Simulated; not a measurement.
# Sr4Cu2O6, PBE +U: a self-consistent calculation at fixed positions

Program: an electronic-structure code (development build), plane waves with its own PAW datasets. The cell matches entry 2002247 of the Crystallography Open Database, at 1.018 times its volume per atom.

## Input

Lengths are in Å, energies in eV and positions fractional. Keys for the starting density, mixing and convergence are left out.

```yaml
crystal:
  lattice:
    - [0.0, 0.0, 3.50576231]
    - [12.76359031, 0.0, 0.0]
    - [0.0, 3.93530622, 0.0]
  atoms:
    - { symbol: Sr, position: [0.0, 0.3524, 0.5] }
    - { symbol: Sr, position: [0.5, 0.8524, 0.0] }
    - { symbol: Sr, position: [0.0, 0.6476, 0.5] }
    - { symbol: Sr, position: [0.5, 0.1476, 0.0] }
    - { symbol: Cu, position: [0.0, 0.0, 0.5] }
    - { symbol: Cu, position: [0.5, 0.5, 0.0] }
    - { symbol: O, position: [0.0, 0.154, 0.5] }
    - { symbol: O, position: [0.5, 0.654, 0.0] }
    - { symbol: O, position: [0.0, 0.846, 0.5] }
    - { symbol: O, position: [0.5, 0.346, 0.0] }
    - { symbol: O, position: [0.0, 0.0, 0.0] }
    - { symbol: O, position: [0.5, 0.5, 0.5] }
kpoints:
  mp_grid: { grid: [5, 2, 5], shift: [0.0, 0.0, 0.0] }
magnetization:
  spin_polarized: true
scf:
  occupations: { method: fermi_dirac, width: 0.0132 }
hamiltonian:
  pseudopotentials: { kind: paw }
  xc: pbe
  hubbard:
    projectors: all-electron-ortho-atomic
    sites: [{ species: Cu, l: d, u_eff: 2.19 }]
basis:
  ecutwfc: 420
```

## Result

- Free energy: -30840.8856 eV per cell, -2570.0738 eV per atom (its zero depends on the PAW datasets)
- Energy extrapolated to zero smearing: -30840.8837 eV per cell
- Valence electrons: 114
- k-points at the start of the run: 18
- Spin: collinear
- Total spin moment of the cell: about 0.4 μB

Electrons near each atom are the smooth valence density's integral over a sphere (radii in Å: Sr 1.40, Cu 1.40, O 0.95). The spheres may overlap, only waves up to 11 Å⁻¹ are summed, and the values aren't ionic charges. The spin moments are the program's own, from other spheres that don't overlap.

| Atom | Electrons | Spin moment, μB |
|---|---|---|
| Sr 1 | 8.14 | 0.00 |
| Sr 2 | 8.14 | 0.00 |
| Sr 3 | 8.14 | 0.00 |
| Sr 4 | 8.14 | 0.00 |
| Cu 5 | 19.07 | 0.12 |
| Cu 6 | 19.07 | 0.12 |
| O 7 | 5.62 | 0.02 |
| O 8 | 5.62 | 0.02 |
| O 9 | 5.62 | 0.02 |
| O 10 | 5.62 | 0.02 |
| O 11 | 5.66 | 0.04 |
| O 12 | 5.66 | 0.04 |

Long-wave Fourier components of the smooth valence density, as its integral over the cell times exp(-iG·r), in electrons:

| h k l | d, Å | Re | Im |
|---|---|---|---|
| 0 2 0 | 6.382 | 29.6 | 0.00 |
| 0 1 1 | 3.761 | -18.8 | 0.00 |
| 0 1 -1 | 3.761 | -18.8 | 0.00 |
| 1 1 0 | 3.381 | 38.4 | 0.00 |
| 1 -1 0 | 3.381 | 38.4 | 0.00 |
| 0 4 0 | 3.191 | 7.86 | 0.00 |
| 0 3 1 | 2.889 | -19.0 | 0.00 |
| 0 3 -1 | 2.889 | -19.0 | 0.00 |
| 1 3 0 | 2.706 | 34.9 | 0.00 |
| 1 -3 0 | 2.706 | 34.9 | 0.00 |
| 1 0 1 | 2.618 | -50.9 | 0.00 |
| 1 0 -1 | 2.618 | -50.9 | 0.00 |
| 1 2 1 | 2.422 | -8.95 | 0.00 |
| 1 2 -1 | 2.422 | -8.95 | 0.00 |

This state isn't known to be the ground state.
